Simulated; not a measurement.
# Bi2Na6, r2SCAN with spin-orbit coupling: a self-consistent calculation at fixed positions

Program: an electronic-structure code (development build), plane waves with its own PAW datasets. The cell is strained, with displaced atoms. It was generated, and needn't be a real material.

## Input

Lengths are in Å, energies in eV and positions fractional. Keys for the starting density, mixing and convergence are left out.

```yaml
crystal:
  lattice:
    - [5.417336, -0.156683, -0.03131]
    - [-2.84436, 4.836828, 0.045051]
    - [-0.055489, 0.060155, 9.387134]
  atoms:
    - { symbol: Bi, position: [0.344105, 0.661772, 0.242637] }
    - { symbol: Bi, position: [0.665131, 0.339851, 0.772107] }
    - { symbol: Na, position: [0.010974, 0.001857, 0.244098] }
    - { symbol: Na, position: [0.981582, 0.976242, 0.757359] }
    - { symbol: Na, position: [0.350292, 0.689874, 0.581709] }
    - { symbol: Na, position: [0.698717, 0.365978, 0.087512] }
    - { symbol: Na, position: [0.327557, 0.668743, 0.912991] }
    - { symbol: Na, position: [0.650527, 0.33787, 0.414921] }
kpoints:
  mp_grid: { grid: [4, 4, 2], shift: [0.0, 0.5, 0.0] }
magnetization:
  noncollinear: true
  spin_orbit: true
scf:
  occupations: { method: fermi_dirac, width: 0.0164 }
hamiltonian:
  pseudopotentials: { kind: paw_fr }
  xc: r2scan
basis:
  ecutwfc: 500
```

## Result

- Free energy: -33689.8408 eV per cell, -4211.2301 eV per atom (its zero depends on the PAW datasets)
- Energy extrapolated to zero smearing: -33689.8408 eV per cell
- Valence electrons: 84
- k-points at the start of the run: 16
- Spin: spinor wavefunctions, with every site's spin moment under 0.01 μB

Electrons near each atom are the smooth valence density's integral over a sphere (radii in Å: Bi 1.40, Na 1.40). The spheres may overlap, only waves up to 11 Å⁻¹ are summed, and the values aren't ionic charges.

| Atom | Electrons |
|---|---|
| Bi 1 | 13.01 |
| Bi 2 | 13.01 |
| Na 3 | 8.27 |
| Na 4 | 8.27 |
| Na 5 | 8.22 |
| Na 6 | 8.27 |
| Na 7 | 8.26 |
| Na 8 | 8.21 |

Long-wave Fourier components of the smooth valence density, as the integral over the cell of the density times exp(-iG·r), in electrons:

| h k l | d, Å | Re | Im |
|---|---|---|---|
| 0 0 1 | 9.386 | 3.11 | -0.30 |
| 1 -1 0 | 4.822 | -9.87 | -1.26 |
| 0 1 0 | 4.752 | -12.8 | 2.67 |
| 0 0 2 | 4.693 | -23.2 | 2.38 |
| 1 0 0 | 4.590 | -11.9 | 1.22 |
| 1 -1 -1 | 4.318 | -7.11 | 0.44 |
| 1 -1 1 | 4.261 | 5.07 | -1.72 |
| 0 1 1 | 4.261 | 2.13 | 0.66 |
| 0 1 -1 | 4.219 | -6.07 | -1.75 |
| 1 0 -1 | 4.130 | 8.28 | 1.29 |
| 1 0 1 | 4.118 | -3.94 | 1.33 |
| 1 -1 -2 | 3.391 | -15.8 | 0.16 |
| 0 1 2 | 3.360 | -7.93 | -0.97 |
| 1 -1 2 | 3.337 | -9.82 | 0.01 |

This state isn't known to be the ground state.
